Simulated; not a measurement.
# Sm4Fe8, a composed functional: a self-consistent calculation at fixed positions

Program: an electronic-structure code (development build), plane waves with its own PAW datasets. The cell is strained, with displaced atoms. It was generated, and needn't be a real material.

## Input

Lengths are in Å, energies in eV and positions fractional. Keys for the starting density, mixing and convergence are left out.

```yaml
crystal:
  lattice:
    - [-3.967767, 8.033461, 3.964125]
    - [3.939629, -0.020877, 3.977742]
    - [3.93196, 4.005431, -0.013209]
  atoms:
    - { symbol: Sm, position: [0.994964, 0.990183, 0.011059] }
    - { symbol: Sm, position: [0.495642, 0.52203, 0.987491] }
    - { symbol: Sm, position: [0.123457, 0.357316, 0.233188] }
    - { symbol: Sm, position: [0.62655, 0.894357, 0.221475] }
    - { symbol: Fe, position: [0.311667, 0.916088, 0.610815] }
    - { symbol: Fe, position: [0.807799, 0.432814, 0.631876] }
    - { symbol: Fe, position: [0.068979, 0.722099, 0.590887] }
    - { symbol: Fe, position: [0.57052, 0.23449, 0.628098] }
    - { symbol: Fe, position: [0.305573, 0.928632, 0.131593] }
    - { symbol: Fe, position: [0.800581, 0.423242, 0.11535] }
    - { symbol: Fe, position: [0.302679, 0.460288, 0.62841] }
    - { symbol: Fe, position: [0.831836, 0.939165, 0.616977] }
kpoints:
  mp_grid: { grid: [2, 4, 4], shift: [0.0, 0.0, 0.5] }
magnetization:
  spin_polarized: false
scf:
  occupations: { method: cold, width: 0.0384 }
  lower_state_search: "off"
hamiltonian:
  pseudopotentials: { kind: paw }
  xc: { exchange: pbe, correlation: lda }
basis:
  ecutwfc: 420
```

## Result

- Free energy: -69305.2177 eV per cell, -5775.4348 eV per atom (its zero depends on the PAW datasets)
- Energy extrapolated to zero smearing: -69305.2180 eV per cell
- Valence electrons: 192
- k-points at the start of the run: 16
- Spin: not polarised

Electrons near each atom are the smooth valence density's integral over a sphere (radii in Å: Sm 1.40, Fe 1.40). The spheres may overlap, only waves up to 11 Å⁻¹ are summed, and the values aren't ionic charges.

| Atom | Electrons |
|---|---|
| Sm 1 | 13.71 |
| Sm 2 | 13.71 |
| Sm 3 | 13.72 |
| Sm 4 | 13.72 |
| Fe 5 | 15.35 |
| Fe 6 | 15.34 |
| Fe 7 | 15.40 |
| Fe 8 | 15.30 |
| Fe 9 | 15.35 |
| Fe 10 | 15.31 |
| Fe 11 | 15.35 |
| Fe 12 | 15.34 |

Long-wave Fourier components of the smooth valence density, as its integral over the cell times exp(-iG·r), in electrons:

| h k l | d, Å | Re | Im |
|---|---|---|---|
| 1 0 0 | 9.197 | 2.03 | -0.46 |
| 1 0 1 | 4.832 | -5.58 | 1.65 |
| 0 1 0 | 4.808 | 0.00 | 2.88 |
| 0 1 1 | 4.756 | -0.22 | -10.7 |
| 1 -1 0 | 4.609 | -13.5 | -15.1 |
| 2 0 0 | 4.599 | -18.4 | 12.5 |
| 0 0 1 | 4.597 | -14.0 | 12.8 |
| 1 1 1 | 4.577 | -23.0 | -9.52 |
| 2 0 1 | 4.016 | -3.10 | -1.87 |
| 1 1 0 | 3.981 | 16.8 | -1.06 |
| 1 -1 -1 | 3.943 | -0.24 | 4.11 |
| 2 -1 0 | 3.663 | 9.20 | 0.60 |
| 2 1 1 | 3.654 | 1.12 | -0.23 |
| 1 0 -1 | 3.641 | -1.71 | 5.12 |

This state isn't known to be the ground state.
